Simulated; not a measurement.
# B2Sn5Rh6, PBEsol: a self-consistent calculation at fixed positions

Program: an electronic-structure code (development build), plane waves with its own PAW datasets. The cell is strained, with displaced atoms. It was generated, and needn't be a real material.

## Input

Lengths are in Å, energies in eV and positions fractional. Keys for the starting density, mixing and convergence are left out.

```yaml
crystal:
  lattice:
    - [3.343755, 5.752596, -0.019632]
    - [-3.282793, 5.7174, -0.084516]
    - [0.055225, -0.051179, 5.708658]
  atoms:
    - { symbol: B, position: [0.016905, 0.956033, 0.490622] }
    - { symbol: Sn, position: [0.988915, 0.61543, 0.00258] }
    - { symbol: Sn, position: [0.610914, 0.381341, 0.012604] }
    - { symbol: Sn, position: [0.43107, 0.973824, 0.997018] }
    - { symbol: B, position: [0.005696, 0.004259, 0.940002] }
    - { symbol: Sn, position: [0.351586, 0.377891, 0.49492] }
    - { symbol: Sn, position: [0.637273, 0.697103, 0.530332] }
    - { symbol: Rh, position: [0.259023, 0.738783, 0.236603] }
    - { symbol: Rh, position: [0.732967, 0.996351, 0.767535] }
    - { symbol: Rh, position: [0.966167, 0.249647, 0.268965] }
    - { symbol: Rh, position: [0.226205, 0.777191, 0.763717] }
    - { symbol: Rh, position: [0.73417, 0.014181, 0.245772] }
    - { symbol: Rh, position: [0.006056, 0.235373, 0.763118] }
kpoints:
  mp_grid: { grid: [3, 3, 3], shift: [0.0, 0.5, 0.5] }
magnetization:
  spin_polarized: false
scf:
  occupations: { method: fermi_dirac, width: 0.0641 }
  lower_state_search: "off"
hamiltonian:
  pseudopotentials: { kind: paw }
  xc: pbesol
basis:
  ecutwfc: 420
```

## Result

- Free energy: -68089.4116 eV per cell, -5237.6470 eV per atom (its zero depends on the PAW datasets)
- Energy extrapolated to zero smearing: -68089.3852 eV per cell
- Valence electrons: 178
- k-points at the start of the run: 14
- Spin: not polarised

Electrons near each atom are the smooth valence density's integral over a sphere (radii in Å: B 1.15, Sn 1.40, Rh 1.40). The spheres may overlap, only waves up to 11 Å⁻¹ are summed, and the values aren't ionic charges.

| Atom | Electrons |
|---|---|
| B 1 | 3.00 |
| Sn 2 | 12.41 |
| Sn 3 | 12.54 |
| Sn 4 | 12.49 |
| B 5 | 3.92 |
| Sn 6 | 12.20 |
| Sn 7 | 12.20 |
| Rh 8 | 16.57 |
| Rh 9 | 16.69 |
| Rh 10 | 16.34 |
| Rh 11 | 17.01 |
| Rh 12 | 16.55 |
| Rh 13 | 16.62 |

Long-wave Fourier components of the smooth valence density, as its integral over the cell times exp(-iG·r), in electrons:

| h k l | d, Å | Re | Im |
|---|---|---|---|
| 1 0 0 | 5.764 | 9.91 | 5.20 |
| 1 1 0 | 5.734 | 21.6 | 3.00 |
| 0 1 0 | 5.710 | 19.1 | 4.04 |
| 0 0 1 | 5.707 | 15.7 | 1.61 |
| 0 1 -1 | 4.090 | 11.2 | -4.20 |
| 1 1 -1 | 4.082 | -1.54 | 6.10 |
| 1 0 1 | 4.072 | 7.12 | 5.62 |
| 1 0 -1 | 4.040 | 2.87 | 0.06 |
| 1 1 1 | 4.009 | 4.91 | -3.48 |
| 0 1 1 | 3.985 | 3.65 | 6.63 |
| 2 1 0 | 3.327 | -7.20 | -34.3 |
| 1 -1 0 | 3.313 | -20.3 | 30.1 |
| 1 2 0 | 3.296 | -14.9 | 13.8 |
| 1 -1 1 | 2.890 | -25.3 | -11.6 |

This state isn't known to be the ground state.
